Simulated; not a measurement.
# Lu2Si2Al2, a composed functional: a self-consistent calculation at fixed positions

Program: an electronic-structure code (development build), plane waves with its own PAW datasets. The cell is a known structure type with other elements put in, then strained and with its atoms displaced. It was generated, and needn't be a real material.

## Input

Lengths are in Å, energies in eV and positions fractional. Keys for the starting density, mixing and convergence are left out.

```yaml
crystal:
  lattice:
    - [4.252999, -0.011516, -0.007277]
    - [-0.011516, 4.263842, 0.001949]
    - [-0.012979, 0.003476, 7.584399]
  atoms:
    - { symbol: Lu, position: [0.214272, 0.346258, 0.670613] }
    - { symbol: Lu, position: [0.765298, 0.758768, 0.417921] }
    - { symbol: Si, position: [0.279962, 0.313442, 0.216678] }
    - { symbol: Si, position: [0.790614, 0.716234, 0.786352] }
    - { symbol: Al, position: [0.71852, 0.303599, 0.997114] }
    - { symbol: Al, position: [0.14841, 0.726979, 0.990811] }
kpoints:
  mp_grid: { grid: [4, 4, 3], shift: [0.0, 0.5, 0.0] }
magnetization:
  spin_polarized: false
scf:
  occupations: { method: fermi_dirac }
  lower_state_search: "off"
hamiltonian:
  pseudopotentials: { kind: paw }
  xc: { exchange: { b88: 0.33, slater: 0.67 }, correlation: lyp }
basis:
  ecutwfc: 420
```

## Result

- Free energy: -31279.6922 eV per cell, -5213.2820 eV per atom (its zero depends on the PAW datasets)
- Energy extrapolated to zero smearing: -31279.6344 eV per cell
- Valence electrons: 64
- k-points at the start of the run: 24
- Spin: not polarised

Electrons near each atom are the smooth valence density's integral over a sphere (radii in Å: Lu 1.40, Si 1.40, Al 1.40). The spheres may overlap, only waves up to 11 Å⁻¹ are summed, and the values aren't ionic charges.

| Atom | Electrons |
|---|---|
| Lu 1 | 22.94 |
| Lu 2 | 22.76 |
| Si 3 | 3.14 |
| Si 4 | 3.64 |
| Al 5 | 2.15 |
| Al 6 | 2.32 |

Long-wave Fourier components of the smooth valence density, as its integral over the cell times exp(-iG·r), in electrons:

| h k l | d, Å | Re | Im |
|---|---|---|---|
| 0 0 1 | 7.584 | -25.2 | 9.15 |
| 0 1 0 | 4.264 | -12.5 | 3.79 |
| 1 0 0 | 4.253 | 7.17 | 0.58 |
| 0 0 2 | 3.792 | -1.74 | 0.47 |
| 0 1 1 | 3.718 | 23.3 | -18.8 |
| 0 1 -1 | 3.715 | -16.3 | 0.89 |
| 1 0 -1 | 3.715 | -25.6 | -11.1 |
| 1 0 1 | 3.704 | 19.2 | -3.71 |
| 1 -1 0 | 3.019 | 29.8 | 11.1 |
| 1 1 0 | 3.003 | -34.0 | 9.94 |
| 1 0 -2 | 2.835 | 27.3 | 18.8 |
| 0 1 2 | 2.835 | -20.5 | 24.6 |
| 0 1 -2 | 2.832 | 32.3 | 7.11 |
| 1 0 2 | 2.826 | -29.4 | 15.8 |

This state isn't known to be the ground state.
